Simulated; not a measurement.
# O6NiMoSr2, RPBE: a self-consistent calculation at fixed positions

Program: an electronic-structure code (development build), plane waves with its own PAW datasets. The cell is a slab in vacuum. It was generated, and needn't be a real material.

## Input

Lengths are in Å, energies in eV and positions fractional. Keys for the starting density, mixing and convergence are left out.

```yaml
crystal:
  lattice:
    - [5.522852, 0.0, 0.0]
    - [-0.029561, 7.97971, 0.0]
    - [0.0, 0.0, 9.831663]
  atoms:
    - { symbol: O, position: [0.614938, 0.367076, 0.078412] }
    - { symbol: O, position: [0.649824, 0.861376, 0.058134] }
    - { symbol: Ni, position: [0.35404, 0.849112, 0.234991], spin: 2.0 }
    - { symbol: Mo, position: [0.367131, 0.354243, 0.178629], spin: -2.0 }
    - { symbol: Sr, position: [0.813186, 0.606438, 0.206963] }
    - { symbol: Sr, position: [0.830449, 0.148976, 0.194224] }
    - { symbol: O, position: [0.29148, 0.604973, 0.188003] }
    - { symbol: O, position: [0.132677, 0.875873, 0.066209] }
    - { symbol: O, position: [0.360822, 0.124966, 0.220242] }
    - { symbol: O, position: [0.119214, 0.329364, 0.053049] }
kpoints:
  mp_grid: { grid: [3, 3, 1], shift: [0.5, 0.5, 0.0] }
magnetization:
  spin_polarized: true
scf:
  occupations: { method: fermi_dirac }
hamiltonian:
  pseudopotentials: { kind: paw }
  xc: rpbe
basis:
  ecutwfc: 420
```

## Result

- Free energy: -21320.7188 eV per cell, -2132.0719 eV per atom (its zero depends on the PAW datasets)
- Energy extrapolated to zero smearing: -21320.6405 eV per cell
- Valence electrons: 88
- k-points at the start of the run: 5
- Spin: collinear
- Total spin moment of the cell: about 2.0 μB

Electrons near each atom are the smooth valence density's integral over a sphere (radii in Å: O 0.95, Ni 1.38, Mo 1.40, Sr 1.40). The spheres may overlap, only waves up to 11 Å⁻¹ are summed, and the values aren't ionic charges. The spin moments are the program's own, from other spheres that don't overlap.

| Atom | Electrons | Spin moment, μB |
|---|---|---|
| O 1 | 5.82 | 0.01 |
| O 2 | 5.31 | 0.76 |
| Ni 3 | 17.21 | 1.10 |
| Mo 4 | 13.88 | -0.14 |
| Sr 5 | 8.00 | -0.03 |
| Sr 6 | 8.05 | -0.02 |
| O 7 | 5.58 | 0.00 |
| O 8 | 5.30 | 0.95 |
| O 9 | 5.64 | 0.01 |
| O 10 | 5.60 | -0.06 |

Long-wave Fourier components of the smooth valence density, as its integral over the cell times exp(-iG·r), in electrons:

| h k l | d, Å | Re | Im |
|---|---|---|---|
| 0 0 1 | 9.832 | 38.2 | -66.3 |
| 0 1 0 | 7.980 | 1.55 | 1.10 |
| 0 1 1 | 6.196 | 0.79 | -5.23 |
| 0 1 -1 | 6.196 | -4.47 | -1.90 |
| 1 0 0 | 5.523 | -15.8 | -17.5 |
| 0 0 2 | 4.916 | -27.7 | -41.0 |
| 1 0 1 | 4.815 | -19.0 | 12.0 |
| 1 0 -1 | 4.815 | 13.7 | -18.8 |
| 1 -1 0 | 4.549 | -5.50 | -1.36 |
| 1 1 0 | 4.533 | 2.64 | -5.37 |
| 0 1 2 | 4.185 | -7.72 | -1.84 |
| 0 1 -2 | 4.185 | 1.78 | -10.0 |
| 1 -1 1 | 4.129 | 1.42 | 9.06 |
| 1 -1 -1 | 4.129 | 6.38 | -6.62 |

This state isn't known to be the ground state.
